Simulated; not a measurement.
# S4Ge4U4, PBEsol +U: a self-consistent calculation at fixed positions

Program: an electronic-structure code (development build), plane waves with its own PAW datasets. The cell is a known structure type with other elements put in, at an estimated volume. It was generated, and needn't be a real material. It carries a charge of +1 e.

## Input

Lengths are in Å, energies in eV and positions fractional. Keys for the starting density, mixing and convergence are left out.

```yaml
crystal:
  lattice:
    - [3.85473472, 0.0, 0.0]
    - [0.0, 7.70946944, 0.0]
    - [0.0, 0.0, 8.47795922]
  atoms:
    - { symbol: S, position: [0.0, 0.0, 0.0] }
    - { symbol: S, position: [0.0, 0.5, 0.0] }
    - { symbol: S, position: [0.5, 0.25, 0.0] }
    - { symbol: S, position: [0.5, 0.75, 0.0] }
    - { symbol: Ge, position: [0.0, 0.25, 0.635] }
    - { symbol: Ge, position: [0.0, 0.75, 0.635] }
    - { symbol: Ge, position: [0.5, 0.0, 0.365] }
    - { symbol: Ge, position: [0.5, 0.5, 0.365] }
    - { symbol: U, position: [0.0, 0.25, 0.284], spin: 2.0 }
    - { symbol: U, position: [0.0, 0.75, 0.284], spin: 2.0 }
    - { symbol: U, position: [0.5, 0.0, 0.716], spin: -2.0 }
    - { symbol: U, position: [0.5, 0.5, 0.716], spin: -2.0 }
kpoints:
  mp_grid: { grid: [5, 3, 2], shift: [0.0, 0.5, 0.5] }
magnetization:
  spin_polarized: true
scf:
  occupations: { method: gaussian, width: 0.0504 }
hamiltonian:
  pseudopotentials: { kind: paw }
  xc: pbesol
  hubbard:
    projectors: atomic
    sites: [{ species: U, l: f, u_eff: 7.05 }]
    double_counting: amf
total_charge: 1
basis:
  ecutwfc: 420
```

## Result

- Free energy: -76211.8033 eV per cell, -6350.9836 eV per atom (its zero depends on the PAW datasets)
- Energy extrapolated to zero smearing: -76211.8007 eV per cell
- Valence electrons: 135
- k-points at the start of the run: 15 (the crystal's symmetry wasn't imposed)
- Spin: collinear
- Total spin moment of the cell: about 0.0 μB

Electrons near each atom are the smooth valence density's integral over a sphere (radii in Å: S 1.32, Ge 1.40, U 1.40). The spheres may overlap, only waves up to 11 Å⁻¹ are summed, and the values aren't ionic charges. The spin moments are the program's own, from other spheres that don't overlap.

| Atom | Electrons | Spin moment, μB |
|---|---|---|
| S 1 | 5.12 | 0.00 |
| S 2 | 5.12 | 0.00 |
| S 3 | 5.12 | 0.00 |
| S 4 | 5.12 | 0.00 |
| Ge 5 | 13.07 | 0.01 |
| Ge 6 | 13.07 | 0.01 |
| Ge 7 | 13.07 | -0.01 |
| Ge 8 | 13.07 | -0.01 |
| U 9 | 11.03 | 0.82 |
| U 10 | 11.03 | 0.82 |
| U 11 | 11.03 | -0.82 |
| U 12 | 11.03 | -0.82 |

Long-wave Fourier components of the smooth valence density, as the integral over the cell of the density times exp(-iG·r), in electrons:

| h k l | d, Å | Re | Im |
|---|---|---|---|
| 0 0 1 | 8.478 | -23.9 | 0.00 |
| 0 0 2 | 4.239 | -21.0 | 0.00 |
| 0 2 1 | 3.509 | 0.00 | -4.36 |
| 0 2 -1 | 3.509 | 0.00 | 4.36 |
| 1 0 1 | 3.509 | 0.00 | 4.39 |
| 1 0 -1 | 3.509 | 0.00 | -4.39 |
| 0 2 2 | 2.852 | 0.00 | 28.7 |
| 0 2 -2 | 2.852 | 0.00 | -28.7 |
| 1 0 2 | 2.852 | 0.00 | -28.7 |
| 1 0 -2 | 2.852 | 0.00 | 28.7 |
| 0 0 3 | 2.826 | 52.2 | 0.00 |
| 1 2 0 | 2.726 | -46.6 | 0.00 |
| 1 -2 0 | 2.726 | -46.7 | 0.00 |
| 1 2 1 | 2.595 | 34.4 | 0.00 |

This state isn't known to be the ground state. An open f shell has many self-consistent states, and a run often ends in a higher one.
